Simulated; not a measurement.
# FS, a composed functional: a self-consistent calculation at fixed positions

Program: an electronic-structure code (development build), plane waves with its own PAW datasets. The system is an isolated atom, molecule or cluster in a periodic box.

## Input

Lengths are in Å, energies in eV and positions fractional. Keys for the starting density, mixing and convergence are left out.

```yaml
crystal:
  lattice:
    - [12.298431, 0.0, 0.0]
    - [0.0, 12.298431, 0.0]
    - [0.0, 0.0, 12.298431]
  atoms:
    - { symbol: F, position: [0.5, 0.5, 0.439738446], spin: 0.5 }
    - { symbol: S, position: [0.5, 0.5, 0.560261554], spin: 0.5 }
kpoints:
  mp_grid: { grid: [1, 1, 1], shift: [0.0, 0.0, 0.0] }
magnetization:
  spin_polarized: true
scf:
  occupations: { method: fermi_dirac }
hamiltonian:
  pseudopotentials: { kind: paw }
  xc: { exchange: r2scan, correlation: pbesol }
basis:
  ecutwfc: 500
```

## Result

- Free energy: -1716.5243 eV per cell, -858.2621 eV per atom (its zero depends on the PAW datasets)
- Energy extrapolated to zero smearing: -1716.5220 eV per cell
- Valence electrons: 13
- k-points at the start of the run: 1 (the crystal's symmetry wasn't imposed)
- Spin: collinear
- Total spin moment of the cell: about 1.0 μB

Electrons near each atom are the smooth valence density's integral over a sphere (radii in Å: F 0.96, S 1.32). The spheres may overlap, only waves up to 11 Å⁻¹ are summed, and the values aren't ionic charges. The spin moments are the program's own, from other spheres that don't overlap.

| Atom | Electrons | Spin moment, μB |
|---|---|---|
| F 1 | 6.91 | 0.10 |
| S 2 | 6.25 | 0.17 |

Long-wave Fourier components of the smooth valence density, as its integral over the cell times exp(-iG·r), in electrons:

| h k l | d, Å | Re | Im |
|---|---|---|---|
| 0 0 1 | 12.298 | -11.7 | -0.43 |
| 0 1 0 | 12.298 | -12.6 | 0.00 |
| 1 0 0 | 12.298 | -12.6 | 0.00 |
| 0 1 1 | 8.696 | 11.3 | 0.51 |
| 0 1 -1 | 8.696 | 11.3 | -0.51 |
| 1 0 1 | 8.696 | 11.3 | 0.51 |
| 1 0 -1 | 8.696 | 11.3 | -0.51 |
| 1 1 0 | 8.696 | 12.1 | 0.00 |
| 1 -1 0 | 8.696 | 12.2 | 0.00 |
| 1 1 1 | 7.101 | -10.9 | -0.61 |
| 1 1 -1 | 7.101 | -10.9 | 0.61 |
| 1 -1 1 | 7.101 | -11.0 | -0.56 |
| 1 -1 -1 | 7.101 | -11.0 | 0.56 |
| 0 0 2 | 6.149 | 8.27 | 1.09 |

This state isn't known to be the ground state.
